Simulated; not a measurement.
# Cr8Zr4, PBE: a self-consistent calculation at fixed positions

Program: an electronic-structure code (development build), plane waves with its own PAW datasets. The cell is strained, with displaced atoms. It was generated, and needn't be a real material.

## Input

Lengths are in Å, energies in eV and positions fractional. Keys for the starting density, mixing and convergence are left out.

```yaml
crystal:
  lattice:
    - [2.729101, 4.533618, -0.060713]
    - [-2.543743, 4.426601, -0.051541]
    - [-0.014871, -0.105091, 8.404588]
  atoms:
    - { symbol: Cr, position: [0.828002, 0.830392, 0.240585] }
    - { symbol: Cr, position: [0.171296, 0.656018, 0.758802] }
    - { symbol: Cr, position: [0.312508, 0.868978, 0.254263] }
    - { symbol: Cr, position: [0.15818, 0.153693, 0.73659] }
    - { symbol: Cr, position: [0.829167, 0.333332, 0.239932] }
    - { symbol: Cr, position: [0.638624, 0.193062, 0.744134] }
    - { symbol: Zr, position: [0.306042, 0.32599, 0.048519] }
    - { symbol: Zr, position: [0.698704, 0.632999, 0.553475] }
    - { symbol: Zr, position: [0.295295, 0.357389, 0.443746] }
    - { symbol: Zr, position: [0.689122, 0.696218, 0.944721] }
    - { symbol: Cr, position: [0.951374, 0.019476, 0.9818] }
    - { symbol: Cr, position: [0.011165, 0.983622, 0.508958] }
kpoints:
  mp_grid: { grid: [4, 4, 2], shift: [0.0, 0.0, 0.0] }
magnetization:
  spin_polarized: false
scf:
  occupations: { method: fermi_dirac }
  lower_state_search: "off"
hamiltonian:
  pseudopotentials: { kind: paw }
  xc: pbe
basis:
  ecutwfc: 420
```

## Result

- Free energy: -43755.6867 eV per cell, -3646.3072 eV per atom (its zero depends on the PAW datasets)
- Energy extrapolated to zero smearing: -43755.4713 eV per cell
- Valence electrons: 160
- k-points at the start of the run: 20
- Spin: not polarised

Electrons near each atom are the smooth valence density's integral over a sphere (radii in Å: Cr 1.40, Zr 1.40). The spheres may overlap, only waves up to 11 Å⁻¹ are summed, and the values aren't ionic charges.

| Atom | Electrons |
|---|---|
| Cr 1 | 13.51 |
| Cr 2 | 13.60 |
| Cr 3 | 13.41 |
| Cr 4 | 13.60 |
| Cr 5 | 13.48 |
| Cr 6 | 13.54 |
| Zr 7 | 10.05 |
| Zr 8 | 10.04 |
| Zr 9 | 10.06 |
| Zr 10 | 10.12 |
| Cr 11 | 13.61 |
| Cr 12 | 13.57 |

Long-wave Fourier components of the smooth valence density, as the integral over the cell of the density times exp(-iG·r), in electrons:

| h k l | d, Å | Re | Im |
|---|---|---|---|
| 0 0 1 | 8.403 | 0.46 | 2.49 |
| 1 0 0 | 4.625 | 22.4 | 1.16 |
| 1 1 0 | 4.476 | 12.9 | 1.64 |
| 0 1 0 | 4.462 | 17.0 | -2.23 |
| 0 0 2 | 4.201 | -19.5 | -1.56 |
| 1 0 -1 | 4.078 | -10.3 | 5.93 |
| 1 0 1 | 4.026 | 8.94 | 4.86 |
| 1 1 -1 | 3.992 | 8.99 | 0.22 |
| 0 1 -1 | 3.958 | -7.51 | 0.83 |
| 0 1 1 | 3.925 | 12.1 | -1.80 |
| 1 1 1 | 3.910 | -14.2 | 7.72 |
| 1 0 -2 | 3.134 | 0.78 | 3.44 |
| 1 1 -2 | 3.102 | 0.62 | 2.03 |
| 1 0 2 | 3.086 | 5.66 | 2.55 |

This state isn't known to be the ground state. Spin polarisation was switched off, and a magnetic state may lie much lower.
